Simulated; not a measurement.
# Ag2Ga2Ca, PBE: a self-consistent calculation at fixed positions

Program: an electronic-structure code (development build), plane waves with its own PAW datasets. The cell is a known structure type with other elements put in, at an estimated volume, with no exact symmetry. It was generated, and needn't be a real material.

## Input

Lengths are in Å, energies in eV and positions fractional. Keys for the starting density, mixing and convergence are left out.

```yaml
crystal:
  lattice:
    - [0.05431564, 4.55815632, -0.01320105]
    - [4.43879264, 0.05431564, 0.10646816]
    - [2.11217802, 2.32289843, -5.47140906]
  atoms:
    - { symbol: Ag, position: [0.736457, 0.23043, 0.517757] }
    - { symbol: Ag, position: [0.281932, 0.783507, 0.48738] }
    - { symbol: Ga, position: [0.370575, 0.358984, 0.199638] }
    - { symbol: Ga, position: [0.618882, 0.601499, 0.78247] }
    - { symbol: Ca, position: [0.996133, 0.991698, 0.002615] }
kpoints:
  mp_grid: { grid: [4, 4, 3], shift: [0.5, 0.0, 0.5] }
magnetization:
  spin_polarized: false
scf:
  occupations: { method: fermi_dirac, width: 0.061 }
hamiltonian:
  pseudopotentials: { kind: paw }
  xc: pbe
basis:
  ecutwfc: 420
```

## Result

- Free energy: -24565.1590 eV per cell, -4913.0318 eV per atom (its zero depends on the PAW datasets)
- Energy extrapolated to zero smearing: -24565.1409 eV per cell
- Valence electrons: 74
- k-points at the start of the run: 24
- Spin: not polarised

Electrons near each atom are the smooth valence density's integral over a sphere (radii in Å: Ag 1.40, Ga 1.40, Ca 1.40). The spheres may overlap, only waves up to 11 Å⁻¹ are summed, and the values aren't ionic charges.

| Atom | Electrons |
|---|---|
| Ag 1 | 18.04 |
| Ag 2 | 18.04 |
| Ga 3 | 12.05 |
| Ga 4 | 12.07 |
| Ca 5 | 8.33 |

Long-wave Fourier components of the smooth valence density, as its integral over the cell times exp(-iG·r), in electrons:

| h k l | d, Å | Re | Im |
|---|---|---|---|
| 0 0 1 | 5.513 | -19.3 | 0.74 |
| 1 0 1 | 4.222 | -9.74 | -1.68 |
| 1 0 0 | 4.202 | -12.4 | -0.07 |
| 0 1 0 | 4.184 | -3.15 | -1.76 |
| 0 1 1 | 4.046 | -12.8 | -2.82 |
| 1 1 1 | 3.217 | -1.96 | 7.29 |
| 1 -1 0 | 3.140 | -1.83 | -1.49 |
| 0 1 -1 | 2.900 | 7.47 | 1.14 |
| 1 0 2 | 2.870 | 11.2 | 0.53 |
| 1 0 -1 | 2.851 | 19.8 | -0.20 |
| 1 1 0 | 2.816 | 28.5 | -1.86 |
| 1 -1 1 | 2.775 | 33.5 | -1.09 |
| 0 1 2 | 2.765 | 9.31 | 1.30 |
| 0 0 2 | 2.757 | 13.5 | -2.60 |

This state isn't known to be the ground state.
